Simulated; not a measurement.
# Fe2N2, PBE: a self-consistent calculation at fixed positions

Program: an electronic-structure code (development build), plane waves with its own PAW datasets. The cell is a known structure type with other elements put in, at an estimated volume. It was generated, and needn't be a real material.

## Input

Lengths are in Å, energies in eV and positions fractional. Keys for the starting density, mixing and convergence are left out.

```yaml
crystal:
  lattice:
    - [2.30482991, 2.30482991, 0.0]
    - [-2.30482991, 2.30482991, 0.0]
    - [0.0, 0.0, 4.60965983]
  atoms:
    - { symbol: Fe, position: [0.0, 0.0, 0.0], spin: 4.0 }
    - { symbol: Fe, position: [0.5, 0.5, 0.5], spin: -4.0 }
    - { symbol: "N", position: [0.5, 0.0, 0.25] }
    - { symbol: "N", position: [0.0, 0.5, 0.75] }
kpoints:
  mp_grid: { grid: [6, 6, 4], shift: [0.5, 0.5, 0.5] }
magnetization:
  spin_polarized: true
scf:
  occupations: { method: fermi_dirac }
hamiltonian:
  pseudopotentials: { kind: paw }
  xc: pbe
basis:
  ecutwfc: 420
```

## Result

- Free energy: -9728.3542 eV per cell, -2432.0885 eV per atom (its zero depends on the PAW datasets)
- Energy extrapolated to zero smearing: -9728.3171 eV per cell
- Valence electrons: 42
- k-points at the start of the run: 12
- Spin: collinear
- Total spin moment of the cell: about 0.0 μB

Electrons near each atom are the smooth valence density's integral over a sphere (radii in Å: Fe 1.40, N 1.02). The spheres may overlap, only waves up to 11 Å⁻¹ are summed, and the values aren't ionic charges. The spin moments are the program's own, from other spheres that don't overlap.

| Atom | Electrons | Spin moment, μB |
|---|---|---|
| Fe 1 | 15.83 | 2.80 |
| Fe 2 | 15.83 | -2.80 |
| N 3 | 4.83 | 0.00 |
| N 4 | 4.83 | 0.00 |

Long-wave Fourier components of the smooth valence density, as its integral over the cell times exp(-iG·r), in electrons:

| h k l | d, Å | Re | Im |
|---|---|---|---|
| 0 1 1 | 2.661 | 21.0 | -6.13 |
| 0 1 -1 | 2.661 | 21.0 | 6.13 |
| 1 0 1 | 2.661 | 21.0 | 6.13 |
| 1 0 -1 | 2.661 | 21.0 | -6.13 |
| 0 0 2 | 2.305 | 14.0 | 0.00 |
| 1 1 0 | 2.305 | 13.9 | 0.00 |
| 1 -1 0 | 2.305 | 13.9 | 0.00 |
| 1 1 2 | 1.630 | 15.9 | 0.00 |
| 1 1 -2 | 1.630 | 15.9 | 0.00 |
| 1 -1 2 | 1.630 | 15.9 | 0.00 |
| 1 -1 -2 | 1.630 | 15.9 | 0.00 |
| 0 2 0 | 1.630 | 15.9 | 0.00 |
| 2 0 0 | 1.630 | 15.9 | 0.00 |
| 0 1 3 | 1.390 | 10.6 | 1.51 |

This state isn't known to be the ground state.
